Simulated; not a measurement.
# Cu2La2Se2O2, r2SCAN +U: a self-consistent calculation at fixed positions

Program: an electronic-structure code (development build), plane waves with its own PAW datasets. The cell is strained, with displaced atoms. It was generated, and needn't be a real material.

## Input

Lengths are in Å, energies in eV and positions fractional. Keys for the starting density, mixing and convergence are left out.

```yaml
crystal:
  lattice:
    - [4.251315, -0.014865, -0.206291]
    - [-0.014865, 4.203225, -0.048724]
    - [-0.446223, -0.105394, 8.551252]
  atoms:
    - { symbol: Cu, position: [0.227021, 0.789064, 0.500074] }
    - { symbol: Cu, position: [0.758626, 0.239369, 0.499368] }
    - { symbol: La, position: [0.233426, 0.255528, 0.147136] }
    - { symbol: La, position: [0.758704, 0.727269, 0.853516] }
    - { symbol: Se, position: [0.241195, 0.263808, 0.673852] }
    - { symbol: Se, position: [0.745152, 0.751609, 0.32498] }
    - { symbol: O, position: [0.247079, 0.758727, 0.010383] }
    - { symbol: O, position: [0.732258, 0.26768, 0.000755] }
kpoints:
  mp_grid: { grid: [4, 4, 2], shift: [0.5, 0.0, 0.5] }
magnetization:
  spin_polarized: false
scf:
  occupations: { method: fermi_dirac }
hamiltonian:
  pseudopotentials: { kind: paw }
  xc: r2scan
  hubbard:
    projectors: all-electron-ortho-atomic
    sites: [{ species: Cu, l: d, u_eff: 2.74 }]
basis:
  ecutwfc: 500
```

## Result

- Free energy: -37896.6491 eV per cell, -4737.0811 eV per atom (its zero depends on the PAW datasets)
- Energy extrapolated to zero smearing: -37896.6491 eV per cell
- Valence electrons: 104
- k-points at the start of the run: 16
- Spin: not polarised

Electrons near each atom are the smooth valence density's integral over a sphere (radii in Å: Cu 1.40, La 1.40, Se 1.40, O 0.95). The spheres may overlap, only waves up to 11 Å⁻¹ are summed, and the values aren't ionic charges.

| Atom | Electrons |
|---|---|
| Cu 1 | 18.48 |
| Cu 2 | 18.48 |
| La 3 | 8.17 |
| La 4 | 8.16 |
| Se 5 | 15.18 |
| Se 6 | 15.17 |
| O 7 | 5.70 |
| O 8 | 5.70 |

Eigenvalues of the Hubbard occupation matrices (for one spin):

- Cu 1 3d: 0.98 0.98 0.99 0.99 0.99
- Cu 2 3d: 0.98 0.98 0.99 0.99 0.99

Long-wave Fourier components of the smooth valence density, as its integral over the cell times exp(-iG·r), in electrons:

| h k l | d, Å | Re | Im |
|---|---|---|---|
| 0 0 1 | 8.518 | -27.3 | -0.56 |
| 0 0 2 | 4.259 | 25.1 | -0.74 |
| 1 0 0 | 4.235 | 4.07 | 0.15 |
| 0 1 0 | 4.202 | 2.69 | -0.45 |
| 1 0 -1 | 3.954 | -16.4 | -0.80 |
| 0 1 -1 | 3.806 | -19.0 | 2.07 |
| 0 1 1 | 3.732 | 8.22 | -1.06 |
| 1 0 1 | 3.648 | 9.85 | 0.65 |
| 1 0 -2 | 3.166 | 29.7 | 1.05 |
| 0 1 -2 | 3.029 | 29.9 | -0.96 |
| 1 -1 0 | 2.996 | -7.51 | -3.39 |
| 1 1 0 | 2.970 | 8.65 | -1.95 |
| 0 1 2 | 2.955 | -19.4 | -0.09 |
| 1 1 -1 | 2.884 | -14.1 | 1.00 |

This state isn't known to be the ground state.
